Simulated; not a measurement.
# PdPt3In2Er4, PBE: a self-consistent calculation at fixed positions

Program: an electronic-structure code (development build), plane waves with its own PAW datasets. The cell is a crystal's, with a point defect. It was generated, and needn't be a real material.

## Input

Lengths are in Å, energies in eV and positions fractional. Keys for the starting density, mixing and convergence are left out.

```yaml
crystal:
  lattice:
    - [4.945868, 2.907852, 0.007653]
    - [4.954049, -2.921875, 0.025696]
    - [1.797687, 0.02177, -7.856179]
  atoms:
    - { symbol: Pd, position: [0.277054, 0.998474, 0.998251] }
    - { symbol: Pt, position: [0.004324, 0.744756, 0.507233] }
    - { symbol: Pt, position: [0.704438, 0.012045, 0.010199] }
    - { symbol: Pt, position: [0.998604, 0.272134, 0.506138] }
    - { symbol: In, position: [0.139584, 0.854214, 0.733231] }
    - { symbol: In, position: [0.880346, 0.133339, 0.251045] }
    - { symbol: Er, position: [0.452262, 0.225266, 0.64693] }
    - { symbol: Er, position: [0.796938, 0.482334, 0.865506] }
    - { symbol: Er, position: [0.518338, 0.798762, 0.344503] }
    - { symbol: Er, position: [0.184824, 0.507853, 0.153192] }
kpoints:
  mp_grid: { grid: [4, 4, 3], shift: [0.5, 0.5, 0.5] }
magnetization:
  spin_polarized: false
scf:
  occupations: { method: fermi_dirac }
  lower_state_search: "off"
hamiltonian:
  pseudopotentials: { kind: paw }
  xc: pbe
basis:
  ecutwfc: 420
```

## Result

- Free energy: -104090.3078 eV per cell, -10409.0308 eV per atom (its zero depends on the PAW datasets)
- Energy extrapolated to zero smearing: -104089.1557 eV per cell
- Valence electrons: 186
- k-points at the start of the run: 24
- Spin: not polarised

Electrons near each atom are the smooth valence density's integral over a sphere (radii in Å: Pd 1.40, Pt 1.40, In 1.40, Er 1.40). The spheres may overlap, only waves up to 11 Å⁻¹ are summed, and the values aren't ionic charges.

| Atom | Electrons |
|---|---|
| Pd 1 | 17.43 |
| Pt 2 | 17.14 |
| Pt 3 | 17.05 |
| Pt 4 | 17.07 |
| In 5 | 11.79 |
| In 6 | 11.73 |
| Er 7 | 19.98 |
| Er 8 | 19.97 |
| Er 9 | 19.98 |
| Er 10 | 19.97 |

Long-wave Fourier components of the smooth valence density, as its integral over the cell times exp(-iG·r), in electrons:

| h k l | d, Å | Re | Im |
|---|---|---|---|
| 0 0 1 | 7.862 | 0.32 | -1.67 |
| 0 1 0 | 5.000 | 12.6 | -2.10 |
| 1 0 0 | 4.982 | 14.1 | -4.53 |
| 1 1 0 | 4.829 | -12.3 | -2.00 |
| 1 1 1 | 4.589 | -1.19 | -0.80 |
| 1 0 1 | 4.454 | -12.9 | 3.83 |
| 0 1 1 | 4.443 | 19.0 | -3.92 |
| 0 1 -1 | 4.026 | -10.6 | 0.81 |
| 1 0 -1 | 3.999 | -2.68 | 4.26 |
| 0 0 2 | 3.931 | 16.6 | -5.14 |
| 1 1 -1 | 3.763 | -1.52 | -5.71 |
| 1 1 2 | 3.441 | 42.0 | -0.29 |
| 1 0 2 | 3.281 | -19.5 | -1.00 |
| 0 1 2 | 3.267 | -7.80 | -3.14 |

This state isn't known to be the ground state.
